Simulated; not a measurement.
# NiSc, HSE06: a self-consistent calculation at fixed positions

Program: an electronic-structure code (development build), plane waves with its own PAW datasets. The cell is strained, with displaced atoms. It was generated, and needn't be a real material.

## Input

Lengths are in Å, energies in eV and positions fractional. Keys for the starting density, mixing and convergence are left out.

```yaml
crystal:
  lattice:
    - [3.15419, -0.045696, -0.003978]
    - [-0.045696, 3.191486, -0.020134]
    - [-0.003978, -0.020134, 3.103797]
  atoms:
    - { symbol: Ni, position: [0.983753, 0.975588, 0.001794], spin: 2.0 }
    - { symbol: Sc, position: [0.485706, 0.517843, 0.53547] }
kpoints:
  mp_grid: { grid: [6, 6, 6], shift: [0, 0, 0] }
magnetization:
  spin_polarized: true
scf:
  occupations: { method: fermi_dirac }
hamiltonian:
  pseudopotentials: { kind: paw }
  xc: hse06
basis:
  ecutwfc: 420
```

## Result

- Free energy: -7974.5877 eV per cell, -3987.2938 eV per atom (its zero depends on the PAW datasets)
- Energy extrapolated to zero smearing: -7974.5778 eV per cell
- Valence electrons: 29
- k-points at the start of the run: 112
- Spin: collinear, with every site's spin moment under 0.01 μB

Electrons near each atom are the smooth valence density's integral over a sphere (radii in Å: Ni 1.38, Sc 1.40). The spheres may overlap, only waves up to 11 Å⁻¹ are summed, and the values aren't ionic charges.

| Atom | Electrons |
|---|---|
| Ni 1 | 17.79 |
| Sc 2 | 9.59 |

Long-wave Fourier components of the smooth valence density, as the integral over the cell of the density times exp(-iG·r), in electrons:

| h k l | d, Å | Re | Im |
|---|---|---|---|
| 0 1 0 | 3.190 | 7.40 | 2.92 |
| 1 0 0 | 3.153 | 7.47 | 0.85 |
| 0 0 1 | 3.104 | 7.65 | 1.29 |
| 1 -1 0 | 2.276 | 16.2 | 0.35 |
| 0 1 -1 | 2.239 | 15.9 | 2.39 |
| 1 0 -1 | 2.215 | 15.7 | 2.69 |
| 1 1 0 | 2.211 | 15.6 | 2.77 |
| 0 1 1 | 2.210 | 15.6 | 0.11 |
| 1 0 1 | 2.209 | 15.8 | 0.43 |
| 1 -1 1 | 1.841 | 6.07 | -0.53 |
| 1 -1 -1 | 1.829 | 6.37 | -1.86 |
| 1 1 -1 | 1.810 | 5.76 | 1.82 |
| 1 1 1 | 1.792 | 5.82 | 3.12 |
| 0 2 0 | 1.595 | 10.7 | 1.96 |

This state isn't known to be the ground state.
